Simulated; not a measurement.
# Pb6P4, a composed functional: a self-consistent calculation at fixed positions

Program: an electronic-structure code (development build), plane waves with its own PAW datasets. The cell is a known structure type with other elements put in, at an estimated volume. It was generated, and needn't be a real material.

## Input

Lengths are in Å, energies in eV and positions fractional. Keys for the starting density, mixing and convergence are left out.

```yaml
crystal:
  lattice:
    - [6.49031, 0.0, 0.0]
    - [0.0, 6.49031, 0.0]
    - [0.0, 0.0, 6.49031]
  atoms:
    - { symbol: Pb, position: [0.0, 0.5, 0.5] }
    - { symbol: Pb, position: [0.0, 0.5, 0.0] }
    - { symbol: Pb, position: [0.5, 0.0, 0.5] }
    - { symbol: Pb, position: [0.0, 0.0, 0.5] }
    - { symbol: Pb, position: [0.5, 0.0, 0.0] }
    - { symbol: Pb, position: [0.5, 0.5, 0.0] }
    - { symbol: P, position: [0.25, 0.25, 0.25] }
    - { symbol: P, position: [0.25, 0.75, 0.75] }
    - { symbol: P, position: [0.75, 0.75, 0.25] }
    - { symbol: P, position: [0.75, 0.25, 0.75] }
kpoints:
  mp_grid: { grid: [3, 3, 3], shift: [0.5, 0.5, 0.5] }
magnetization:
  spin_polarized: false
scf:
  occupations: { method: fermi_dirac, width: 0.0182 }
  lower_state_search: "off"
hamiltonian:
  pseudopotentials: { kind: paw }
  xc: { exchange: { pbe: 0.42, slater: 0.58 }, correlation: pbe }
basis:
  ecutwfc: 420
```

## Result

- Free energy: -72957.8671 eV per cell, -7295.7867 eV per atom (its zero depends on the PAW datasets)
- Energy extrapolated to zero smearing: -72957.8627 eV per cell
- Valence electrons: 104
- k-points at the start of the run: 4
- Spin: not polarised

Electrons near each atom are the smooth valence density's integral over a sphere (radii in Å: Pb 1.40, P 1.39). The spheres may overlap, only waves up to 11 Å⁻¹ are summed, and the values aren't ionic charges.

| Atom | Electrons |
|---|---|
| Pb 1 | 12.06 |
| Pb 2 | 12.06 |
| Pb 3 | 12.06 |
| Pb 4 | 12.06 |
| Pb 5 | 12.06 |
| Pb 6 | 12.06 |
| P 7 | 4.37 |
| P 8 | 4.37 |
| P 9 | 4.37 |
| P 10 | 4.37 |

Long-wave Fourier components of the smooth valence density, as its integral over the cell times exp(-iG·r), in electrons:

| h k l | d, Å | Re | Im |
|---|---|---|---|
| 0 1 1 | 4.589 | -20.5 | 0.00 |
| 0 1 -1 | 4.589 | -20.5 | 0.00 |
| 1 0 1 | 4.589 | -20.5 | 0.00 |
| 1 0 -1 | 4.589 | -20.5 | 0.00 |
| 1 1 0 | 4.589 | -20.5 | 0.00 |
| 1 -1 0 | 4.589 | -20.5 | 0.00 |
| 1 1 1 | 3.747 | 0.00 | 10.5 |
| 1 1 -1 | 3.747 | 0.00 | -10.5 |
| 1 -1 1 | 3.747 | 0.00 | -10.5 |
| 1 -1 -1 | 3.747 | 0.00 | 10.5 |
| 0 0 2 | 3.245 | 40.2 | 0.00 |
| 0 2 0 | 3.245 | 40.2 | 0.00 |
| 2 0 0 | 3.245 | 40.2 | 0.00 |
| 1 1 2 | 2.650 | -12.9 | 0.00 |

This state isn't known to be the ground state.
